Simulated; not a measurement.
# Cr2Pb3, r2SCAN: a self-consistent calculation at fixed positions

Program: an electronic-structure code (development build), plane waves with its own PAW datasets. The cell is a crystal's, with a point defect. It was generated, and needn't be a real material.

## Input

Lengths are in Å, energies in eV and positions fractional. Keys for the starting density, mixing and convergence are left out.

```yaml
crystal:
  lattice:
    - [0.162001, 5.611066, -0.067669]
    - [6.764474, -2.605741, 0.114428]
    - [2.889464, 0.163644, -6.275419]
  atoms:
    - { symbol: Cr, position: [0.813684, 0.634827, 0.639562] }
    - { symbol: Cr, position: [0.189281, 0.351484, 0.36295] }
    - { symbol: Pb, position: [0.157593, 0.283, 0.902684] }
    - { symbol: Pb, position: [0.856469, 0.706046, 0.112267] }
    - { symbol: Pb, position: [0.477828, 0.960085, 0.262221] }
kpoints:
  mp_grid: { grid: [4, 3, 3], shift: [0.0, 0.5, 0.5] }
magnetization:
  spin_polarized: false
scf:
  occupations: { method: fermi_dirac, width: 0.0623 }
  lower_state_search: "off"
hamiltonian:
  pseudopotentials: { kind: paw }
  xc: r2scan
basis:
  ecutwfc: 500
```

## Result

- Free energy: -42513.8880 eV per cell, -8502.7776 eV per atom (its zero depends on the PAW datasets)
- Energy extrapolated to zero smearing: -42513.8235 eV per cell
- Valence electrons: 70
- k-points at the start of the run: 19
- Spin: not polarised

Electrons near each atom are the smooth valence density's integral over a sphere (radii in Å: Cr 1.40, Pb 1.40). The spheres may overlap, only waves up to 11 Å⁻¹ are summed, and the values aren't ionic charges.

| Atom | Electrons |
|---|---|
| Cr 1 | 12.55 |
| Cr 2 | 12.54 |
| Pb 3 | 11.85 |
| Pb 4 | 11.85 |
| Pb 5 | 11.81 |

Long-wave Fourier components of the smooth valence density, as its integral over the cell times exp(-iG·r), in electrons:

| h k l | d, Å | Re | Im |
|---|---|---|---|
| 0 0 1 | 6.308 | 1.70 | -12.5 |
| 0 1 0 | 6.247 | -9.96 | 2.06 |
| 0 1 1 | 5.761 | 6.74 | -11.6 |
| 1 0 0 | 5.195 | 11.0 | -2.19 |
| 1 -1 0 | 5.033 | 14.5 | -0.49 |
| 1 0 1 | 4.453 | -2.70 | 8.66 |
| 1 -1 -1 | 4.236 | -2.69 | -9.39 |
| 0 1 -1 | 3.743 | 3.82 | 8.34 |
| 1 -1 1 | 3.689 | 10.1 | 8.18 |
| 1 0 -1 | 3.678 | 11.0 | -8.70 |
| 1 1 1 | 3.566 | 5.63 | 9.20 |
| 0 1 2 | 3.432 | 23.8 | -1.16 |
| 1 1 0 | 3.413 | -42.6 | -3.63 |
| 0 2 1 | 3.403 | 4.49 | -6.58 |

This state isn't known to be the ground state.
